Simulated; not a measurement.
# Mn2Cl4, a composed functional: a self-consistent calculation at fixed positions

Program: an electronic-structure code (development build), plane waves with its own PAW datasets. The cell is a known structure type with other elements put in, then strained and with its atoms displaced. It was generated, and needn't be a real material.

## Input

Lengths are in Å, energies in eV and positions fractional. Keys for the starting density, mixing and convergence are left out.

```yaml
crystal:
  lattice:
    - [6.209398, -0.020814, 0.003203]
    - [-0.021756, 6.489123, 0.00048]
    - [0.002111, 0.000303, 4.101985]
  atoms:
    - { symbol: Mn, position: [0.001973, 0.999476, 0.001773], spin: 4.5 }
    - { symbol: Mn, position: [0.493687, 0.503314, 0.498471], spin: -4.5 }
    - { symbol: Cl, position: [0.263801, 0.340498, 0.001569] }
    - { symbol: Cl, position: [0.735703, 0.649255, 0.009375] }
    - { symbol: Cl, position: [0.763742, 0.156042, 0.498256] }
    - { symbol: Cl, position: [0.230423, 0.838292, 0.485761] }
kpoints:
  mp_grid: { grid: [2, 2, 3], shift: [0, 0, 0] }
magnetization:
  spin_polarized: true
scf:
  occupations: { method: fermi_dirac, width: 0.0492 }
hamiltonian:
  pseudopotentials: { kind: paw }
  xc: { exchange: pbesol, correlation: pbesol, exx: { coeff: 0.274 } }
basis:
  ecutwfc: 420
```

## Result

The hybrid ran on the mesh above. Its free energy and density were then corrected to a 3×3×5 mesh, by adding the change that a PBEsol run showed between the two meshes.

- Free energy: -12033.7889 eV per cell, -2005.6315 eV per atom (its zero depends on the PAW datasets)
- Valence electrons: 58
- k-points at the start of the run: 8
- Spin: collinear
- Total spin moment of the cell: about 0.0 μB

Electrons near each atom are the smooth valence density's integral over a sphere (radii in Å: Mn 1.40, Cl 1.28). The spheres may overlap, only waves up to 11 Å⁻¹ are summed, and the values aren't ionic charges. The spin moments are the program's own, from other spheres that don't overlap.

| Atom | Electrons | Spin moment, μB |
|---|---|---|
| Mn 1 | 13.47 | 4.63 |
| Mn 2 | 13.48 | -4.64 |
| Cl 3 | 6.19 | -0.01 |
| Cl 4 | 6.19 | -0.01 |
| Cl 5 | 6.18 | 0.01 |
| Cl 6 | 6.20 | 0.01 |

Long-wave Fourier components of the smooth valence density, as the integral over the cell of the density times exp(-iG·r), in electrons:

| h k l | d, Å | Re | Im |
|---|---|---|---|
| 0 1 0 | 6.489 | -0.28 | 0.21 |
| 1 0 0 | 6.209 | 0.21 | -0.64 |
| 1 -1 0 | 4.501 | 25.1 | 0.27 |
| 1 1 0 | 4.471 | 25.4 | 0.18 |
| 0 0 1 | 4.102 | 0.01 | -1.09 |
| 0 1 1 | 3.467 | 13.1 | -0.50 |
| 0 1 -1 | 3.467 | 12.2 | -0.35 |
| 1 0 1 | 3.424 | 20.0 | 0.21 |
| 1 0 -1 | 3.421 | 20.3 | 0.30 |
| 0 2 0 | 3.244 | 15.4 | -0.67 |
| 2 0 0 | 3.105 | 6.48 | 0.28 |
| 1 -1 1 | 3.033 | 11.5 | -1.14 |
| 1 -1 -1 | 3.031 | 12.0 | -0.83 |
| 1 1 1 | 3.024 | -12.0 | -1.07 |

This state isn't known to be the ground state. The atoms' spin moments are those before the correction to the finer mesh.
